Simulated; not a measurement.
# Rb2O6N2, r2SCAN: a self-consistent calculation at fixed positions

Program: an electronic-structure code (development build), plane waves with its own PAW datasets. The cell is a slab in vacuum. It was generated, and needn't be a real material.

## Input

Lengths are in Å, energies in eV and positions fractional. Keys for the starting density, mixing and convergence are left out.

```yaml
crystal:
  lattice:
    - [5.276352, 0.0, 0.0]
    - [-0.055579, -7.506506, 0.0]
    - [0.0, 0.0, 20.10970286]
  atoms:
    - { symbol: Rb, position: [0.504494, 0.185208, 0.49306795] }
    - { symbol: Rb, position: [0.01385, 0.819997, 0.54704008] }
    - { symbol: O, position: [0.002308, 0.052172, 0.43148954] }
    - { symbol: O, position: [0.508229, 0.540511, 0.42268153] }
    - { symbol: O, position: [0.007961, 0.394595, 0.50838841] }
    - { symbol: O, position: [0.010728, 0.179251, 0.57731847] }
    - { symbol: O, position: [0.492453, 0.819736, 0.45688494] }
    - { symbol: O, position: [0.488328, 0.589596, 0.5289381] }
    - { symbol: "N", position: [0.98341, 0.343801, 0.56367639] }
    - { symbol: "N", position: [0.493382, 0.644603, 0.47588667] }
kpoints:
  mp_grid: { grid: [4, 3, 1], shift: [0.0, 0.5, 0.0] }
magnetization:
  spin_polarized: false
scf:
  occupations: { method: cold, width: 0.0127 }
  lower_state_search: "off"
hamiltonian:
  pseudopotentials: { kind: paw }
  xc: r2scan
efield:
  axis: 3
  dipole_correction: true
basis:
  ecutwfc: 500
```

## Result

- Free energy: -10724.4163 eV per cell, -1072.4416 eV per atom (its zero depends on the PAW datasets)
- Energy extrapolated to zero smearing: -10724.4162 eV per cell
- Valence electrons: 64
- k-points at the start of the run: 7
- Spin: not polarised

Electrons near each atom are the smooth valence density's integral over a sphere (radii in Å: Rb 1.40, O 0.95, N 1.02). The spheres may overlap, only waves up to 11 Å⁻¹ are summed, and the values aren't ionic charges.

| Atom | Electrons |
|---|---|
| Rb 1 | 7.46 |
| Rb 2 | 7.45 |
| O 3 | 5.21 |
| O 4 | 5.78 |
| O 5 | 6.06 |
| O 6 | 5.91 |
| O 7 | 5.74 |
| O 8 | 6.24 |
| N 9 | 6.18 |
| N 10 | 6.62 |

Long-wave Fourier components of the smooth valence density, as its integral over the cell times exp(-iG·r), in electrons:

| h k l | d, Å | Re | Im |
|---|---|---|---|
| 0 0 1 | 20.110 | -60.1 | 0.45 |
| 0 0 2 | 10.055 | 49.5 | -0.82 |
| 0 1 0 | 7.506 | -3.59 | -1.29 |
| 0 1 1 | 7.032 | 6.81 | 0.79 |
| 0 1 -1 | 7.032 | 0.47 | 1.04 |
| 0 0 3 | 6.703 | -34.6 | 1.09 |
| 0 1 2 | 6.015 | -9.27 | 0.63 |
| 0 1 -2 | 6.015 | 1.69 | -0.51 |
| 1 0 0 | 5.276 | 0.11 | -1.21 |
| 1 0 1 | 5.104 | 0.94 | 9.19 |
| 1 0 -1 | 5.104 | 0.44 | -6.83 |
| 0 0 4 | 5.027 | 19.0 | -1.27 |
| 0 1 3 | 5.000 | 10.4 | -2.68 |
| 0 1 -3 | 5.000 | -2.37 | 0.32 |

This state isn't known to be the ground state.
